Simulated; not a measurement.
# SbKCs2F6, PBE: a self-consistent calculation at fixed positions

Program: an electronic-structure code (development build), plane waves with its own PAW datasets. The cell is a known structure type with other elements put in, then strained and with its atoms displaced. It was generated, and needn't be a real material.

## Input

Lengths are in Å, energies in eV and positions fractional. Keys for the starting density, mixing and convergence are left out.

```yaml
crystal:
  lattice:
    - [-0.218526, 4.627306, 4.569799]
    - [4.634286, -0.262351, 4.613624]
    - [4.553607, 4.590452, -0.181672]
  atoms:
    - { symbol: Sb, position: [0.006293, 0.988088, 0.005367] }
    - { symbol: K, position: [0.499003, 0.503521, 0.494503] }
    - { symbol: Cs, position: [0.253685, 0.25044, 0.248901] }
    - { symbol: Cs, position: [0.7431, 0.756976, 0.749055] }
    - { symbol: F, position: [0.230688, 0.222205, 0.779791] }
    - { symbol: F, position: [0.769989, 0.770115, 0.224859] }
    - { symbol: F, position: [0.776056, 0.232979, 0.22562] }
    - { symbol: F, position: [0.217927, 0.775308, 0.77302] }
    - { symbol: F, position: [0.231824, 0.777786, 0.225959] }
    - { symbol: F, position: [0.7755, 0.232682, 0.76464] }
kpoints:
  mp_grid: { grid: [3, 3, 4], shift: [0.5, 0.0, 0.5] }
magnetization:
  spin_polarized: false
scf:
  occupations: { method: fermi_dirac }
  lower_state_search: "off"
hamiltonian:
  pseudopotentials: { kind: paw }
  xc: pbe
basis:
  ecutwfc: 420
```

## Result

- Free energy: -24223.2197 eV per cell, -2422.3220 eV per atom (its zero depends on the PAW datasets)
- Energy extrapolated to zero smearing: -24223.2197 eV per cell
- Valence electrons: 84
- k-points at the start of the run: 18
- Spin: not polarised

Electrons near each atom are the smooth valence density's integral over a sphere (radii in Å: Sb 1.40, K 1.40, Cs 1.40, F 0.96). The spheres may overlap, only waves up to 11 Å⁻¹ are summed, and the values aren't ionic charges.

| Atom | Electrons |
|---|---|
| Sb 1 | 13.10 |
| K 2 | 7.91 |
| Cs 3 | 6.69 |
| Cs 4 | 6.69 |
| F 5 | 6.70 |
| F 6 | 6.71 |
| F 7 | 6.69 |
| F 8 | 6.71 |
| F 9 | 6.71 |
| F 10 | 6.68 |

Long-wave Fourier components of the smooth valence density, as its integral over the cell times exp(-iG·r), in electrons:

| h k l | d, Å | Re | Im |
|---|---|---|---|
| 0 1 0 | 5.580 | 10.8 | 0.92 |
| 1 0 0 | 5.513 | 10.4 | -0.45 |
| 0 0 1 | 5.458 | 10.7 | -0.62 |
| 1 1 1 | 5.182 | 9.10 | -0.14 |
| 1 0 1 | 4.729 | 20.6 | -0.73 |
| 0 1 1 | 4.694 | 20.7 | 1.08 |
| 1 1 0 | 4.677 | 20.6 | -0.65 |
| 1 -1 0 | 3.444 | 12.1 | -1.59 |
| 0 1 -1 | 3.410 | 12.0 | 0.41 |
| 1 0 -1 | 3.367 | 11.9 | -1.09 |
| 1 2 1 | 3.262 | 10.9 | -0.24 |
| 2 1 1 | 3.246 | 10.8 | 0.50 |
| 1 1 2 | 3.229 | 10.7 | -0.15 |
| 1 -1 1 | 2.931 | 2.98 | -1.77 |

This state isn't known to be the ground state.
